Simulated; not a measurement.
# Yb2Fe4, PBE with spin-orbit coupling: a self-consistent calculation at fixed positions

Program: an electronic-structure code (development build), plane waves with its own PAW datasets. The cell is a known structure type with other elements put in, then strained and with its atoms displaced. It was generated, and needn't be a real material.

## Input

Lengths are in Å, energies in eV and positions fractional. Keys for the starting density, mixing and convergence are left out.

```yaml
crystal:
  lattice:
    - [0.02384, 3.507417, 3.63156]
    - [3.704112, -0.059033, 3.714434]
    - [3.617052, 3.50323, 0.028027]
  atoms:
    - { symbol: Yb, position: [0.9852, 0.999385, 0.035033] }
    - { symbol: Yb, position: [0.205902, 0.281473, 0.214048] }
    - { symbol: Fe, position: [0.615675, 0.568178, 0.666935] }
    - { symbol: Fe, position: [0.130602, 0.622014, 0.594252] }
    - { symbol: Fe, position: [0.62582, 0.618468, 0.094128] }
    - { symbol: Fe, position: [0.633888, 0.118481, 0.559179] }
kpoints:
  mp_grid: { grid: [4, 4, 4], shift: [0.0, 0.0, 0.0] }
magnetization:
  noncollinear: true
  spin_orbit: true
scf:
  occupations: { method: methfessel_paxton, width: 0.1019 }
hamiltonian:
  pseudopotentials: { kind: paw_fr }
  xc: pbe
basis:
  ecutwfc: 420
```

## Result

- Free energy: -45542.4521 eV per cell, -7590.4087 eV per atom (its zero depends on the PAW datasets)
- Energy extrapolated to zero smearing: -45542.4515 eV per cell
- Valence electrons: 112
- k-points at the start of the run: 36
- Spin: spinor wavefunctions, with every site's spin moment under 0.01 μB

Electrons near each atom are the smooth valence density's integral over a sphere (radii in Å: Yb 1.40, Fe 1.40). The spheres may overlap, only waves up to 11 Å⁻¹ are summed, and the values aren't ionic charges.

| Atom | Electrons |
|---|---|
| Yb 1 | 22.29 |
| Yb 2 | 22.26 |
| Fe 3 | 15.79 |
| Fe 4 | 15.81 |
| Fe 5 | 15.85 |
| Fe 6 | 15.79 |

Long-wave Fourier components of the smooth valence density, as its integral over the cell times exp(-iG·r), in electrons:

| h k l | d, Å | Re | Im |
|---|---|---|---|
| 0 1 0 | 4.259 | -6.27 | -4.12 |
| 1 1 1 | 4.166 | 1.56 | -7.86 |
| 1 0 0 | 4.133 | 5.34 | 1.77 |
| 0 0 1 | 4.127 | 4.04 | -6.58 |
| 1 1 0 | 3.657 | 5.98 | 1.41 |
| 0 1 1 | 3.647 | -5.11 | -5.73 |
| 1 0 1 | 3.534 | -0.40 | -10.3 |
| 1 2 1 | 2.622 | 31.5 | -4.89 |
| 0 1 -1 | 2.561 | 26.5 | 6.76 |
| 1 -1 0 | 2.560 | 27.3 | 6.10 |
| 1 0 -1 | 2.544 | 27.4 | 8.24 |
| 2 1 1 | 2.523 | 26.2 | 9.68 |
| 1 1 2 | 2.516 | 23.2 | 10.5 |
| 1 2 0 | 2.229 | 20.7 | 30.8 |

A later search on this cell and these settings reached a state 164 meV per atom lower, so the state above isn't the ground state.
